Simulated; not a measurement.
# MgPtLi, BLYP: a self-consistent calculation at fixed positions

Program: an electronic-structure code (development build), plane waves with its own PAW datasets. The cell is a crystal's, with a point defect. It was generated, and needn't be a real material.

## Input

Lengths are in Å, energies in eV and positions fractional. Keys for the starting density, mixing and convergence are left out.

```yaml
crystal:
  lattice:
    - [-0.09765, 3.141627, 3.178398]
    - [3.050919, -0.031504, 3.112251]
    - [3.012804, 3.037365, 0.006612]
  atoms:
    - { symbol: Mg, position: [0.491823, 0.47294, 0.591052] }
    - { symbol: Pt, position: [0.199194, 0.270746, 0.228808] }
    - { symbol: Li, position: [0.73018, 0.742124, 0.741858] }
kpoints:
  mp_grid: { grid: [5, 5, 5], shift: [0.5, 0.0, 0.0] }
magnetization:
  spin_polarized: false
scf:
  occupations: { method: fermi_dirac, width: 0.0812 }
  lower_state_search: "off"
hamiltonian:
  pseudopotentials: { kind: paw }
  xc: blyp
basis:
  ecutwfc: 420
```

## Result

- Free energy: -14681.6654 eV per cell, -4893.8885 eV per atom (its zero depends on the PAW datasets)
- Energy extrapolated to zero smearing: -14681.6533 eV per cell
- Valence electrons: 31
- k-points at the start of the run: 63
- Spin: not polarised

Electrons near each atom are the smooth valence density's integral over a sphere (radii in Å: Mg 1.40, Pt 1.40, Li 1.40). The spheres may overlap, only waves up to 11 Å⁻¹ are summed, and the values aren't ionic charges.

| Atom | Electrons |
|---|---|
| Mg 1 | 9.32 |
| Pt 2 | 16.96 |
| Li 3 | 2.61 |

Long-wave Fourier components of the smooth valence density, as the integral over the cell of the density times exp(-iG·r), in electrons:

| h k l | d, Å | Re | Im |
|---|---|---|---|
| 1 0 0 | 3.693 | -3.89 | -10.6 |
| 0 1 0 | 3.591 | -9.28 | -11.8 |
| 1 1 1 | 3.541 | -10.6 | 12.6 |
| 0 0 1 | 3.531 | -4.72 | -6.28 |
| 1 1 0 | 3.141 | -5.92 | -0.83 |
| 1 0 1 | 3.102 | -5.64 | -8.86 |
| 0 1 1 | 3.078 | -6.35 | -3.06 |
| 1 -1 0 | 2.234 | 14.6 | 2.70 |
| 2 1 1 | 2.233 | 13.5 | 3.28 |
| 1 0 -1 | 2.219 | 13.9 | 5.04 |
| 0 1 -1 | 2.183 | 13.1 | 2.17 |
| 1 2 1 | 2.179 | 14.7 | 0.72 |
| 1 1 2 | 2.139 | 11.5 | -1.23 |
| 2 1 0 | 1.918 | -7.79 | 2.25 |

This state isn't known to be the ground state.
